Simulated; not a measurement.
# Ga4S6, PBE: a self-consistent calculation at fixed positions

Program: an electronic-structure code (development build), plane waves with its own PAW datasets. The cell is disordered. It was generated, and needn't be a real material.

## Input

Lengths are in Å, energies in eV and positions fractional. Keys for the starting density, mixing and convergence are left out.

```yaml
crystal:
  lattice:
    - [5.651238, 0.838661, -0.2997]
    - [-0.418491, 6.311532, 0.689833]
    - [0.25891, -0.623426, 5.891062]
  atoms:
    - { symbol: Ga, position: [0.49365, 0.026012, 0.782242] }
    - { symbol: Ga, position: [0.306123, 0.707197, 0.11025] }
    - { symbol: Ga, position: [0.120343, 0.812573, 0.570305] }
    - { symbol: Ga, position: [0.422352, 0.433131, 0.561029] }
    - { symbol: S, position: [0.417181, 0.112671, 0.241244] }
    - { symbol: S, position: [0.077817, 0.288519, 0.845088] }
    - { symbol: S, position: [0.642986, 0.387112, 0.994526] }
    - { symbol: S, position: [0.826185, 0.172428, 0.470125] }
    - { symbol: S, position: [0.847199, 0.749946, 0.955567] }
    - { symbol: S, position: [0.66604, 0.773708, 0.421787] }
kpoints:
  mp_grid: { grid: [3, 3, 3], shift: [0.0, 0.0, 0.0] }
magnetization:
  spin_polarized: false
scf:
  occupations: { method: fermi_dirac }
  lower_state_search: "off"
hamiltonian:
  pseudopotentials: { kind: paw }
  xc: pbe
basis:
  ecutwfc: 420
```

## Result

- Free energy: -20541.1725 eV per cell, -2054.1173 eV per atom (its zero depends on the PAW datasets)
- Energy extrapolated to zero smearing: -20541.0771 eV per cell
- Valence electrons: 88
- k-points at the start of the run: 14
- Spin: not polarised

Electrons near each atom are the smooth valence density's integral over a sphere (radii in Å: Ga 1.40, S 1.32). The spheres may overlap, only waves up to 11 Å⁻¹ are summed, and the values aren't ionic charges.

| Atom | Electrons |
|---|---|
| Ga 1 | 11.69 |
| Ga 2 | 11.64 |
| Ga 3 | 11.65 |
| Ga 4 | 11.65 |
| S 5 | 5.03 |
| S 6 | 4.96 |
| S 7 | 5.00 |
| S 8 | 4.98 |
| S 9 | 5.01 |
| S 10 | 5.05 |

Long-wave Fourier components of the smooth valence density, as its integral over the cell times exp(-iG·r), in electrons:

| h k l | d, Å | Re | Im |
|---|---|---|---|
| 0 1 0 | 6.345 | 4.11 | 9.62 |
| 0 0 1 | 5.928 | -6.46 | 10.7 |
| 1 0 0 | 5.703 | -17.4 | -13.0 |
| 1 1 0 | 4.409 | 10.5 | 10.9 |
| 0 1 1 | 4.337 | 5.95 | 7.15 |
| 0 1 -1 | 4.327 | -6.91 | -4.04 |
| 1 0 -1 | 4.161 | -1.59 | 2.88 |
| 1 -1 0 | 4.092 | -8.39 | -5.38 |
| 1 0 1 | 4.061 | -1.80 | 1.07 |
| 1 1 -1 | 3.567 | -4.60 | -2.08 |
| 1 1 1 | 3.509 | -14.2 | -18.2 |
| 1 -1 -1 | 3.398 | -16.9 | 4.50 |
| 1 -1 1 | 3.338 | -5.59 | 3.43 |
| 0 2 0 | 3.172 | -8.26 | 5.52 |

This state isn't known to be the ground state.
